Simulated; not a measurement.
# Ag2Al2O4, r2SCAN: a self-consistent calculation at fixed positions

Program: an electronic-structure code (development build), plane waves with its own PAW datasets. The cell is a crystal's, with a point defect. It was generated, and needn't be a real material.

## Input

Lengths are in Å, energies in eV and positions fractional. Keys for the starting density, mixing and convergence are left out.

```yaml
crystal:
  lattice:
    - [2.863058, -0.004337, 0.003864]
    - [-1.435285, 2.466836, -0.004776]
    - [0.015183, -0.012902, 11.404079]
  atoms:
    - { symbol: Ag, position: [0.250891, 0.686403, 0.236131] }
    - { symbol: Ag, position: [0.669622, 0.421741, 0.743333] }
    - { symbol: Al, position: [0.926046, 0.978141, 0.01545] }
    - { symbol: O, position: [0.943831, 0.002125, 0.489461] }
    - { symbol: O, position: [0.442364, 0.612163, 0.091477] }
    - { symbol: Al, position: [0.56907, 0.415887, 0.55574] }
    - { symbol: O, position: [0.392827, 0.797529, 0.446446] }
    - { symbol: O, position: [0.747522, 0.419446, 0.921611] }
kpoints:
  mp_grid: { grid: [7, 7, 2], shift: [0.5, 0.5, 0.0] }
magnetization:
  spin_polarized: false
scf:
  occupations: { method: fermi_dirac, width: 0.0179 }
  lower_state_search: "off"
hamiltonian:
  pseudopotentials: { kind: paw }
  xc: r2scan
basis:
  ecutwfc: 500
```

## Result

- Free energy: -18554.4722 eV per cell, -2319.3090 eV per atom (its zero depends on the PAW datasets)
- Energy extrapolated to zero smearing: -18554.4715 eV per cell
- Valence electrons: 68
- k-points at the start of the run: 50
- Spin: not polarised

Electrons near each atom are the smooth valence density's integral over a sphere (radii in Å: Ag 1.40, Al 1.40, O 0.95). The spheres may overlap, only waves up to 11 Å⁻¹ are summed, and the values aren't ionic charges.

| Atom | Electrons |
|---|---|
| Ag 1 | 18.66 |
| Ag 2 | 18.45 |
| Al 3 | 5.07 |
| O 4 | 6.15 |
| O 5 | 6.16 |
| Al 6 | 4.82 |
| O 7 | 5.89 |
| O 8 | 5.90 |

Long-wave Fourier components of the smooth valence density, as the integral over the cell of the density times exp(-iG·r), in electrons:

| h k l | d, Å | Re | Im |
|---|---|---|---|
| 0 0 1 | 11.404 | -0.28 | -1.98 |
| 0 0 2 | 5.702 | -14.9 | -2.14 |
| 0 0 3 | 3.801 | -8.97 | -4.74 |
| 0 0 4 | 2.851 | 24.2 | 11.9 |
| 1 -1 0 | 2.479 | -8.91 | -3.05 |
| 1 0 0 | 2.473 | -8.41 | 0.20 |
| 0 1 0 | 2.465 | -15.1 | 9.00 |
| 1 -1 1 | 2.424 | 17.4 | 6.22 |
| 1 -1 -1 | 2.421 | -20.3 | -11.1 |
| 1 0 1 | 2.417 | -26.4 | -0.33 |
| 1 0 -1 | 2.416 | 19.3 | 4.32 |
| 0 1 -1 | 2.410 | -27.9 | 4.15 |
| 0 1 1 | 2.408 | 7.90 | -7.41 |
| 0 0 5 | 2.281 | -7.24 | -2.77 |

This state isn't known to be the ground state.
